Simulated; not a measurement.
# La2Pt4, r2SCAN: a self-consistent calculation at fixed positions

Program: an electronic-structure code (development build), plane waves with its own PAW datasets. The cell matches entry 1523578 of the Crystallography Open Database, at 1.019 times its volume per atom.

## Input

Lengths are in Å, energies in eV and positions fractional. Keys for the starting density, mixing and convergence are left out.

```yaml
crystal:
  lattice:
    - [0.0, 3.914794, 3.914794]
    - [3.914794, 0.0, 3.914794]
    - [3.914794, 3.914794, 0.0]
  atoms:
    - { symbol: La, position: [0.0, 0.0, 0.0] }
    - { symbol: La, position: [0.25, 0.25, 0.25] }
    - { symbol: Pt, position: [0.625, 0.625, 0.625] }
    - { symbol: Pt, position: [0.125, 0.625, 0.625] }
    - { symbol: Pt, position: [0.625, 0.625, 0.125] }
    - { symbol: Pt, position: [0.625, 0.125, 0.625] }
kpoints:
  mp_grid: { grid: [4, 4, 4], shift: [0.0, 0.0, 0.0] }
magnetization:
  spin_polarized: false
scf:
  occupations: { method: fermi_dirac }
  lower_state_search: "off"
hamiltonian:
  pseudopotentials: { kind: paw }
  xc: r2scan
basis:
  ecutwfc: 500
```

## Result

- Free energy: -62683.4580 eV per cell, -10447.2430 eV per atom (its zero depends on the PAW datasets)
- Energy extrapolated to zero smearing: -62683.3907 eV per cell
- Valence electrons: 94
- k-points at the start of the run: 8
- Spin: not polarised

Electrons near each atom are the smooth valence density's integral over a sphere (radii in Å: La 1.40, Pt 1.40). The spheres may overlap, only waves up to 11 Å⁻¹ are summed, and the values aren't ionic charges.

| Atom | Electrons |
|---|---|
| La 1 | 8.26 |
| La 2 | 8.26 |
| Pt 3 | 17.08 |
| Pt 4 | 17.08 |
| Pt 5 | 17.08 |
| Pt 6 | 17.08 |

Long-wave Fourier components of the smooth valence density, as its integral over the cell times exp(-iG·r), in electrons:

| h k l | d, Å | Re | Im |
|---|---|---|---|
| 0 0 1 | 4.520 | -13.5 | 13.5 |
| 0 1 0 | 4.520 | -13.5 | 13.5 |
| 1 0 0 | 4.520 | -13.5 | 13.5 |
| 1 1 1 | 4.520 | -13.5 | -13.5 |
| 0 1 -1 | 2.768 | 6.68 | 0.00 |
| 1 0 -1 | 2.768 | 6.68 | 0.00 |
| 1 1 2 | 2.768 | 6.68 | 0.00 |
| 1 2 1 | 2.768 | 6.68 | 0.00 |
| 1 -1 0 | 2.768 | 6.68 | 0.00 |
| 2 1 1 | 2.768 | 6.68 | 0.00 |
| 0 1 2 | 2.361 | 14.1 | 14.1 |
| 0 2 1 | 2.361 | 14.1 | 14.1 |
| 1 0 2 | 2.361 | 14.1 | 14.1 |
| 1 1 -1 | 2.361 | 14.1 | -14.1 |

This state isn't known to be the ground state.
